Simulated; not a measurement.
# NaO3Nb, PBEsol: a self-consistent calculation at fixed positions

Program: an electronic-structure code (development build), plane waves with its own PAW datasets. The cell is a known structure type with other elements put in, at an estimated volume. It was generated, and needn't be a real material.

## Input

Lengths are in Å, energies in eV and positions fractional. Keys for the starting density, mixing and convergence are left out.

```yaml
crystal:
  lattice:
    - [3.650215, 0.0, 0.0]
    - [0.0, 3.650215, 0.0]
    - [0.0, 0.0, 3.650215]
  atoms:
    - { symbol: Na, position: [0.5, 0.5, 0.5] }
    - { symbol: O, position: [0.5, 0.0, 0.0] }
    - { symbol: O, position: [0.0, 0.5, 0.0] }
    - { symbol: O, position: [0.0, 0.0, 0.5] }
    - { symbol: Nb, position: [0.0, 0.0, 0.0] }
kpoints:
  mp_grid: { grid: [5, 5, 5], shift: [0.5, 0.5, 0.5] }
magnetization:
  spin_polarized: false
scf:
  occupations: { method: fermi_dirac }
  lower_state_search: "off"
hamiltonian:
  pseudopotentials: { kind: paw }
  xc: pbesol
basis:
  ecutwfc: 420
```

## Result

- Free energy: -7656.4459 eV per cell, -1531.2892 eV per atom (its zero depends on the PAW datasets)
- Energy extrapolated to zero smearing: -7656.4459 eV per cell
- Valence electrons: 40
- k-points at the start of the run: 10
- Spin: not polarised

Electrons near each atom are the smooth valence density's integral over a sphere (radii in Å: Na 1.40, O 0.95, Nb 1.40). The spheres may overlap, only waves up to 11 Å⁻¹ are summed, and the values aren't ionic charges.

| Atom | Electrons |
|---|---|
| Na 1 | 8.41 |
| O 2 | 5.99 |
| O 3 | 5.99 |
| O 4 | 5.99 |
| Nb 5 | 13.91 |

Long-wave Fourier components of the smooth valence density, as its integral over the cell times exp(-iG·r), in electrons:

| h k l | d, Å | Re | Im |
|---|---|---|---|
| 0 0 1 | 3.650 | 5.88 | 0.00 |
| 0 1 0 | 3.650 | 5.88 | 0.00 |
| 1 0 0 | 3.650 | 5.88 | 0.00 |
| 0 1 1 | 2.581 | 7.76 | 0.00 |
| 0 1 -1 | 2.581 | 7.76 | 0.00 |
| 1 0 1 | 2.581 | 7.76 | 0.00 |
| 1 0 -1 | 2.581 | 7.76 | 0.00 |
| 1 1 0 | 2.581 | 7.76 | 0.00 |
| 1 -1 0 | 2.581 | 7.76 | 0.00 |
| 1 1 1 | 2.107 | -11.3 | 0.00 |
| 1 1 -1 | 2.107 | -11.3 | 0.00 |
| 1 -1 1 | 2.107 | -11.3 | 0.00 |
| 1 -1 -1 | 2.107 | -11.3 | 0.00 |
| 0 0 2 | 1.825 | 16.2 | 0.00 |

This state isn't known to be the ground state.
